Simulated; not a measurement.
# PdCs2I6, PBE0: a self-consistent calculation at fixed positions

Program: an electronic-structure code (development build), plane waves with its own PAW datasets. The cell matches entry 4300059 of the Crystallography Open Database, at 0.980 times its volume per atom.

## Input

Lengths are in Å, energies in eV and positions fractional. Keys for the starting density, mixing and convergence are left out.

```yaml
crystal:
  lattice:
    - [0.0, 5.627532, 5.627532]
    - [5.627532, 0.0, 5.627532]
    - [5.627532, 5.627532, 0.0]
  atoms:
    - { symbol: Pd, position: [0.0, 0.0, 0.0] }
    - { symbol: Cs, position: [0.25, 0.25, 0.25] }
    - { symbol: Cs, position: [0.75, 0.75, 0.75] }
    - { symbol: I, position: [0.76201, 0.23799, 0.23799] }
    - { symbol: I, position: [0.23799, 0.76201, 0.23799] }
    - { symbol: I, position: [0.23799, 0.76201, 0.76201] }
    - { symbol: I, position: [0.76201, 0.23799, 0.76201] }
    - { symbol: I, position: [0.23799, 0.23799, 0.76201] }
    - { symbol: I, position: [0.76201, 0.76201, 0.23799] }
kpoints:
  mp_grid: { grid: [2, 2, 2], shift: [0, 0, 0] }
magnetization:
  spin_polarized: false
scf:
  occupations: { method: fermi_dirac, width: 0.0284 }
hamiltonian:
  pseudopotentials: { kind: paw }
  xc: pbe0
basis:
  ecutwfc: 420
```

## Result

The hybrid ran on the mesh above. Its free energy and density were then corrected to a 3×3×3 mesh, by adding the change that a PBE run showed between the two meshes.

- Free energy: -63431.7582 eV per cell, -7047.9731 eV per atom (its zero depends on the PAW datasets)
- Valence electrons: 138
- k-points at the start of the run: 3
- Spin: not polarised

Electrons near each atom are the smooth valence density's integral over a sphere (radii in Å: Pd 1.40, Cs 1.40, I 1.40). The spheres may overlap, only waves up to 11 Å⁻¹ are summed, and the values aren't ionic charges.

| Atom | Electrons |
|---|---|
| Pd 1 | 17.27 |
| Cs 2 | 6.70 |
| Cs 3 | 6.70 |
| I 4 | 15.10 |
| I 5 | 15.10 |
| I 6 | 15.10 |
| I 7 | 15.10 |
| I 8 | 15.10 |
| I 9 | 15.10 |

Long-wave Fourier components of the smooth valence density, as its integral over the cell times exp(-iG·r), in electrons:

| h k l | d, Å | Re | Im |
|---|---|---|---|
| 0 0 1 | 6.498 | 23.0 | 0.00 |
| 0 1 0 | 6.498 | 23.0 | 0.00 |
| 1 0 0 | 6.498 | 23.0 | 0.00 |
| 1 1 1 | 6.498 | 23.0 | 0.00 |
| 0 1 1 | 5.628 | 31.9 | 0.00 |
| 1 0 1 | 5.628 | 31.9 | 0.00 |
| 1 1 0 | 5.628 | 31.9 | 0.00 |
| 0 1 -1 | 3.979 | -1.46 | 0.00 |
| 1 0 -1 | 3.979 | -1.46 | 0.00 |
| 1 1 2 | 3.979 | -1.46 | 0.00 |
| 1 2 1 | 3.979 | -1.46 | 0.00 |
| 1 -1 0 | 3.979 | -1.46 | 0.00 |
| 2 1 1 | 3.979 | -1.46 | 0.00 |
| 0 1 2 | 3.393 | 11.0 | 0.00 |

This state isn't known to be the ground state.
